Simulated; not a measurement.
# Sn2Bi2, a composed functional: a self-consistent calculation at fixed positions

Program: an electronic-structure code (development build), plane waves with its own PAW datasets. The cell is a known structure type with other elements put in, then strained and with its atoms displaced. It was generated, and needn't be a real material.

## Input

Lengths are in Å, energies in eV and positions fractional. Keys for the starting density, mixing and convergence are left out.

```yaml
crystal:
  lattice:
    - [4.975823, 0.013692, -0.019919]
    - [0.013692, 4.995592, -0.032797]
    - [-0.01944, -0.032008, 4.870266]
  atoms:
    - { symbol: Sn, position: [0.990376, 0.019608, 0.024641] }
    - { symbol: Sn, position: [0.505941, 0.520112, 0.008467] }
    - { symbol: Bi, position: [0.014902, 0.47315, 0.42222] }
    - { symbol: Bi, position: [0.518276, 0.009216, 0.590476] }
kpoints:
  mp_grid: { grid: [4, 4, 4], shift: [0.5, 0.5, 0.5] }
magnetization:
  spin_polarized: false
scf:
  occupations: { method: gaussian, width: 0.1606 }
  lower_state_search: "off"
hamiltonian:
  pseudopotentials: { kind: paw }
  xc:
    exchange: { pbe: { weight: 1.0, kappa: 1.025, mu: 0.1453 } }
    correlation: pbesol
basis:
  ecutwfc: 420
```

## Result

- Free energy: -36512.0084 eV per cell, -9128.0021 eV per atom (its zero depends on the PAW datasets)
- Energy extrapolated to zero smearing: -36511.9970 eV per cell
- Valence electrons: 58
- k-points at the start of the run: 32
- Spin: not polarised

Electrons near each atom are the smooth valence density's integral over a sphere (radii in Å: Sn 1.40, Bi 1.40). The spheres may overlap, only waves up to 11 Å⁻¹ are summed, and the values aren't ionic charges.

| Atom | Electrons |
|---|---|
| Sn 1 | 12.14 |
| Sn 2 | 12.12 |
| Bi 3 | 12.80 |
| Bi 4 | 12.77 |

Long-wave Fourier components of the smooth valence density, as its integral over the cell times exp(-iG·r), in electrons:

| h k l | d, Å | Re | Im |
|---|---|---|---|
| 0 1 0 | 4.995 | 0.15 | -2.56 |
| 1 0 0 | 4.976 | 0.02 | 1.33 |
| 0 0 1 | 4.870 | 2.22 | -1.50 |
| 1 1 0 | 3.535 | 0.05 | -1.18 |
| 1 -1 0 | 3.516 | 0.17 | 5.38 |
| 0 1 -1 | 3.510 | 0.73 | -6.42 |
| 1 0 -1 | 3.494 | 0.38 | 10.9 |
| 1 0 1 | 3.467 | -1.35 | -9.28 |
| 0 1 1 | 3.464 | -0.37 | 10.0 |
| 1 1 -1 | 2.881 | 29.4 | -0.27 |
| 1 -1 1 | 2.855 | 28.8 | -2.19 |
| 1 -1 -1 | 2.846 | 26.8 | 2.23 |
| 1 1 1 | 2.841 | 26.8 | -4.36 |
| 0 2 0 | 2.498 | 25.3 | -2.00 |

This state isn't known to be the ground state.
